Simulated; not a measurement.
# O8Ba2YCu4, PBE +U: a self-consistent calculation at fixed positions

Program: an electronic-structure code (development build), plane waves with its own PAW datasets. The cell matches entry 1540335 of the Crystallography Open Database, at 0.964 times its volume per atom.

## Input

Lengths are in Å, energies in eV and positions fractional. Keys for the starting density, mixing and convergence are left out.

```yaml
crystal:
  lattice:
    - [-3.67735997, 0.0, 0.0]
    - [0.0, -1.88168441, 12.8293162]
    - [0.0, 1.88168441, 12.8293162]
  atoms:
    - { symbol: O, position: [0.5, 0.05434, 0.05434] }
    - { symbol: O, position: [0.5, 0.94566, 0.94566] }
    - { symbol: Ba, position: [0.5, 0.63261, 0.63261] }
    - { symbol: Ba, position: [0.5, 0.36739, 0.36739] }
    - { symbol: O, position: [0.0, 0.55478, 0.55478] }
    - { symbol: O, position: [0.0, 0.44522, 0.44522] }
    - { symbol: O, position: [0.0, 0.7156, 0.7156] }
    - { symbol: O, position: [0.0, 0.2844, 0.2844] }
    - { symbol: "Y", position: [0.5, 0.0, 0.0] }
    - { symbol: O, position: [0.0, 0.14355, 0.14355] }
    - { symbol: O, position: [0.0, 0.85645, 0.85645] }
    - { symbol: Cu, position: [0.0, 0.21284, 0.21284] }
    - { symbol: Cu, position: [0.0, 0.78716, 0.78716] }
    - { symbol: Cu, position: [0.0, 0.06764, 0.06764] }
    - { symbol: Cu, position: [0.0, 0.93236, 0.93236] }
kpoints:
  mp_grid: { grid: [5, 5, 5], shift: [0.0, 0.0, 0.0] }
magnetization:
  spin_polarized: true
scf:
  occupations: { method: fermi_dirac, width: 0.0456 }
hamiltonian:
  pseudopotentials: { kind: paw }
  xc: pbe
  hubbard:
    projectors: all-electron-ortho-atomic
    sites: [{ species: Cu, l: d, u_eff: 2.71 }]
basis:
  ecutwfc: 420
```

## Result

- Free energy: -46765.0788 eV per cell, -3117.6719 eV per atom (its zero depends on the PAW datasets)
- Energy extrapolated to zero smearing: -46765.0652 eV per cell
- Valence electrons: 155
- k-points at the start of the run: 63 (the crystal's symmetry wasn't imposed)
- Spin: collinear
- Total spin moment of the cell: about 0.0 μB

Electrons near each atom are the smooth valence density's integral over a sphere (radii in Å: O 0.95, Ba 1.40, Y 1.40, Cu 1.40). The spheres may overlap, only waves up to 11 Å⁻¹ are summed, and the values aren't ionic charges. The spin moments are the program's own, from other spheres that don't overlap.

| Atom | Electrons | Spin moment, μB |
|---|---|---|
| O 1 | 6.52 | 0.00 |
| O 2 | 6.52 | 0.00 |
| Ba 3 | 7.53 | 0.00 |
| Ba 4 | 7.53 | 0.00 |
| O 5 | 5.66 | 0.00 |
| O 6 | 5.66 | 0.00 |
| O 7 | 5.71 | -0.03 |
| O 8 | 5.71 | 0.03 |
| Y 9 | 13.84 | 0.00 |
| O 10 | 5.78 | -0.02 |
| O 11 | 5.78 | 0.02 |
| Cu 12 | 19.92 | -0.17 |
| Cu 13 | 19.92 | 0.17 |
| Cu 14 | 20.15 | 0.00 |
| Cu 15 | 20.15 | 0.00 |

Long-wave Fourier components of the smooth valence density, as its integral over the cell times exp(-iG·r), in electrons:

| h k l | d, Å | Re | Im |
|---|---|---|---|
| 0 1 1 | 12.829 | 4.76 | 0.00 |
| 0 2 2 | 6.415 | 12.1 | 0.00 |
| 0 3 3 | 4.276 | -28.0 | 0.00 |
| 0 0 1 | 3.724 | 39.9 | 0.00 |
| 0 1 0 | 3.724 | 39.9 | 0.00 |
| 1 0 0 | 3.677 | 67.2 | 0.00 |
| 1 1 1 | 3.535 | -23.3 | 0.00 |
| 1 -1 -1 | 3.535 | -23.3 | 0.00 |
| 0 1 2 | 3.445 | -0.58 | 0.00 |
| 0 2 1 | 3.445 | -0.58 | 0.00 |
| 0 4 4 | 3.207 | -37.6 | 0.00 |
| 1 2 2 | 3.190 | 13.3 | 0.00 |
| 1 -2 -2 | 3.190 | 13.3 | 0.00 |
| 0 3 2 | 3.035 | 10.9 | 0.00 |

This state isn't known to be the ground state.
